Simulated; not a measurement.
# Si3F12, PBE: a self-consistent calculation at fixed positions

Program: an electronic-structure code (development build), plane waves with its own PAW datasets. The cell is a slab in vacuum. It was generated, and needn't be a real material.

## Input

Lengths are in Å, energies in eV and positions fractional. Keys for the starting density, mixing and convergence are left out.

```yaml
crystal:
  lattice:
    - [4.483522, 0.0, 0.0]
    - [-1.234433, 4.397714, 0.0]
    - [0.0, 0.0, 26.06047176]
  atoms:
    - { symbol: Si, position: [0.929947, 0.911657, 0.30771644] }
    - { symbol: Si, position: [0.482689, 0.442239, 0.45329326] }
    - { symbol: Si, position: [0.039577, 0.967258, 0.59968654] }
    - { symbol: F, position: [0.111075, 0.087335, 0.35647172] }
    - { symbol: F, position: [0.674674, 0.60821, 0.50564034] }
    - { symbol: F, position: [0.240175, 0.140249, 0.6488093] }
    - { symbol: F, position: [0.925637, 0.576556, 0.31021099] }
    - { symbol: F, position: [0.48192, 0.075211, 0.45108173] }
    - { symbol: F, position: [0.066577, 0.636317, 0.59691119] }
    - { symbol: F, position: [0.57477, 0.920161, 0.30734303] }
    - { symbol: F, position: [0.155631, 0.437517, 0.45299098] }
    - { symbol: F, position: [0.710482, 0.970119, 0.60047632] }
    - { symbol: F, position: [0.653882, 0.608246, 0.40164631] }
    - { symbol: F, position: [0.198794, 0.131557, 0.55022519] }
    - { symbol: F, position: [0.76779, 0.647364, 0.69265697] }
kpoints:
  mp_grid: { grid: [4, 4, 1], shift: [0.0, 0.0, 0.0] }
magnetization:
  spin_polarized: false
scf:
  occupations: { method: fermi_dirac }
hamiltonian:
  pseudopotentials: { kind: paw }
  xc: pbe
basis:
  ecutwfc: 420
efield:
  axis: 3
  dipole_correction: true
```

## Result

- Free energy: -11613.0117 eV per cell, -774.2008 eV per atom (its zero depends on the PAW datasets)
- Energy extrapolated to zero smearing: -11612.8381 eV per cell
- Valence electrons: 96
- k-points at the start of the run: 10
- Spin: not polarised

Electrons near each atom are the smooth valence density's integral over a sphere (radii in Å: Si 1.40, F 0.96). The spheres may overlap, only waves up to 11 Å⁻¹ are summed, and the values aren't ionic charges.

| Atom | Electrons |
|---|---|
| Si 1 | 6.95 |
| Si 2 | 7.80 |
| Si 3 | 8.99 |
| F 4 | 6.76 |
| F 5 | 6.72 |
| F 6 | 6.74 |
| F 7 | 6.82 |
| F 8 | 6.75 |
| F 9 | 6.82 |
| F 10 | 6.77 |
| F 11 | 6.88 |
| F 12 | 6.87 |
| F 13 | 6.77 |
| F 14 | 6.82 |
| F 15 | 6.30 |

Long-wave Fourier components of the smooth valence density, as its integral over the cell times exp(-iG·r), in electrons:

| h k l | d, Å | Re | Im |
|---|---|---|---|
| 0 0 1 | 26.061 | -68.2 | -6.41 |
| 0 0 2 | 13.030 | 13.0 | 2.56 |
| 0 0 3 | 8.687 | 19.2 | 6.35 |
| 0 0 4 | 6.515 | -12.5 | -6.69 |
| 0 0 5 | 5.212 | -5.10 | -4.77 |
| 0 1 0 | 4.398 | 3.64 | 7.31 |
| 0 0 6 | 4.343 | 4.44 | 16.5 |
| 0 1 1 | 4.336 | 0.08 | -0.74 |
| 0 1 -1 | 4.336 | -2.59 | -2.40 |
| 1 0 0 | 4.317 | 4.47 | 3.96 |
| 1 0 1 | 4.259 | 2.28 | 3.98 |
| 1 0 -1 | 4.259 | -3.91 | -1.98 |
| 0 1 2 | 4.167 | -4.11 | -14.1 |
| 0 1 -2 | 4.167 | -4.61 | -1.15 |

This state isn't known to be the ground state.
